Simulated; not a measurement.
# N4H8MnSe2, a composed functional: a self-consistent calculation at fixed positions

Program: an electronic-structure code (development build), plane waves with its own PAW datasets. The cell is a known structure type with other elements put in, at an estimated volume. It was generated, and needn't be a real material.

## Input

Lengths are in Å, energies in eV and positions fractional. Keys for the starting density, mixing and convergence are left out.

```yaml
crystal:
  lattice:
    - [4.548083, 4.01213, 0.0]
    - [4.548083, -4.01213, 0.0]
    - [1.148491, 0.0, -4.14133]
  atoms:
    - { symbol: "N", position: [0.2477, 0.8489, 0.6113] }
    - { symbol: "N", position: [0.1511, 0.7523, 0.3887] }
    - { symbol: "N", position: [0.7523, 0.1511, 0.3887] }
    - { symbol: "N", position: [0.8489, 0.2477, 0.6113] }
    - { symbol: H, position: [0.33, 0.988, 0.48] }
    - { symbol: H, position: [0.012, 0.67, 0.52] }
    - { symbol: H, position: [0.67, 0.012, 0.52] }
    - { symbol: H, position: [0.988, 0.33, 0.48] }
    - { symbol: Mn, position: [0.0, 0.0, 0.0] }
    - { symbol: Se, position: [0.283, 0.283, 0.0] }
    - { symbol: Se, position: [0.717, 0.717, 0.0] }
    - { symbol: H, position: [0.367, 0.729, 0.703] }
    - { symbol: H, position: [0.271, 0.633, 0.297] }
    - { symbol: H, position: [0.633, 0.271, 0.297] }
    - { symbol: H, position: [0.729, 0.367, 0.703] }
kpoints:
  mp_grid: { grid: [3, 3, 4], shift: [0.0, 0.0, 0.5] }
magnetization:
  spin_polarized: false
scf:
  occupations: { method: fermi_dirac }
  lower_state_search: "off"
hamiltonian:
  pseudopotentials: { kind: paw }
  xc: { exchange: { rpbe: 0.36, slater: 0.64 }, correlation: pbe }
basis:
  ecutwfc: 420
```

## Result

- Free energy: -16249.3956 eV per cell, -1083.2930 eV per atom (its zero depends on the PAW datasets)
- Energy extrapolated to zero smearing: -16249.2486 eV per cell
- Valence electrons: 75
- k-points at the start of the run: 12
- Spin: not polarised

Electrons near each atom are the smooth valence density's integral over a sphere (radii in Å: N 1.02, H 0.66, Mn 1.40, Se 1.40). The spheres may overlap, only waves up to 11 Å⁻¹ are summed, and the values aren't ionic charges.

| Atom | Electrons |
|---|---|
| N 1 | 5.38 |
| N 2 | 5.38 |
| N 3 | 5.38 |
| N 4 | 5.38 |
| H 5 | 0.91 |
| H 6 | 0.91 |
| H 7 | 0.91 |
| H 8 | 0.91 |
| Mn 9 | 14.24 |
| Se 10 | 14.82 |
| Se 11 | 14.82 |
| H 12 | 0.91 |
| H 13 | 0.91 |
| H 14 | 0.91 |
| H 15 | 0.91 |

Long-wave Fourier components of the smooth valence density, as its integral over the cell times exp(-iG·r), in electrons:

| h k l | d, Å | Re | Im |
|---|---|---|---|
| 0 1 0 | 5.919 | 12.4 | 0.00 |
| 1 0 0 | 5.919 | 12.4 | 0.00 |
| 1 1 0 | 4.383 | 2.82 | 0.00 |
| 0 0 1 | 4.141 | 22.1 | 0.00 |
| 1 -1 0 | 4.012 | 21.3 | 0.00 |
| 0 1 1 | 3.723 | 3.21 | 0.00 |
| 1 0 1 | 3.723 | 3.21 | 0.00 |
| 1 1 1 | 3.515 | -12.8 | 0.00 |
| 0 1 -1 | 3.138 | 2.14 | 0.00 |
| 1 0 -1 | 3.138 | 2.14 | 0.00 |
| 0 2 0 | 2.959 | -18.9 | 0.00 |
| 2 0 0 | 2.959 | -18.9 | 0.00 |
| 1 -1 1 | 2.882 | 40.5 | 0.00 |
| 1 -1 -1 | 2.882 | 40.5 | 0.00 |

This state isn't known to be the ground state.
